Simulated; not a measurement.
# Tm2Si2O7, PBE: a self-consistent calculation at fixed positions

Program: an electronic-structure code (development build), plane waves with its own PAW datasets. The cell is strained, with displaced atoms. It was generated, and needn't be a real material.

## Input

Lengths are in Å, energies in eV and positions fractional. Keys for the starting density, mixing and convergence are left out.

```yaml
crystal:
  lattice:
    - [3.504713, 4.456565, 0.012599]
    - [3.472773, -4.432105, 0.048066]
    - [0.939427, 0.021734, -4.622589]
  atoms:
    - { symbol: Tm, position: [0.68445, 0.290698, 0.498243] }
    - { symbol: Tm, position: [0.318032, 0.682909, 0.502534] }
    - { symbol: Si, position: [0.233041, 0.233815, 0.097887] }
    - { symbol: Si, position: [0.775848, 0.795085, 0.930208] }
    - { symbol: O, position: [0.37593, 0.389805, 0.790034] }
    - { symbol: O, position: [0.624664, 0.623531, 0.194597] }
    - { symbol: O, position: [0.014849, 0.994962, 0.972859] }
    - { symbol: O, position: [0.386513, 0.081279, 0.288669] }
    - { symbol: O, position: [0.906432, 0.642405, 0.702045] }
    - { symbol: O, position: [0.620194, 0.91597, 0.719142] }
    - { symbol: O, position: [0.064991, 0.388023, 0.272445] }
kpoints:
  mp_grid: { grid: [4, 4, 4], shift: [0.5, 0.5, 0.0] }
magnetization:
  spin_polarized: false
scf:
  occupations: { method: fermi_dirac }
  lower_state_search: "off"
hamiltonian:
  pseudopotentials: { kind: paw }
  xc: pbe
basis:
  ecutwfc: 420
```

## Result

- Free energy: -31080.0733 eV per cell, -2825.4612 eV per atom (its zero depends on the PAW datasets)
- Energy extrapolated to zero smearing: -31079.5786 eV per cell
- Valence electrons: 96
- k-points at the start of the run: 32
- Spin: not polarised

Electrons near each atom are the smooth valence density's integral over a sphere (radii in Å: Tm 1.40, Si 1.40, O 0.95). The spheres may overlap, only waves up to 11 Å⁻¹ are summed, and the values aren't ionic charges.

| Atom | Electrons |
|---|---|
| Tm 1 | 20.94 |
| Tm 2 | 20.93 |
| Si 3 | 6.54 |
| Si 4 | 7.94 |
| O 5 | 5.88 |
| O 6 | 5.94 |
| O 7 | 5.90 |
| O 8 | 5.84 |
| O 9 | 5.76 |
| O 10 | 5.87 |
| O 11 | 5.83 |

Long-wave Fourier components of the smooth valence density, as its integral over the cell times exp(-iG·r), in electrons:

| h k l | d, Å | Re | Im |
|---|---|---|---|
| 1 0 0 | 5.440 | -16.3 | 0.69 |
| 0 1 0 | 5.411 | -12.9 | 0.25 |
| 0 0 1 | 4.630 | -30.5 | 0.79 |
| 1 -1 0 | 4.444 | -13.1 | 1.98 |
| 1 0 1 | 3.834 | 11.8 | -0.30 |
| 0 1 1 | 3.803 | 7.02 | 2.39 |
| 1 1 0 | 3.425 | 17.3 | 2.63 |
| 0 1 -1 | 3.289 | 20.2 | -0.27 |
| 1 0 -1 | 3.282 | 21.0 | -0.73 |
| 1 -1 1 | 3.219 | 33.1 | 1.17 |
| 1 -1 -1 | 3.193 | 34.5 | -4.14 |
| 1 1 1 | 3.045 | -38.0 | -1.52 |
| 2 -1 0 | 2.725 | 24.1 | -3.07 |
| 2 0 0 | 2.720 | -11.3 | 0.36 |

This state isn't known to be the ground state.
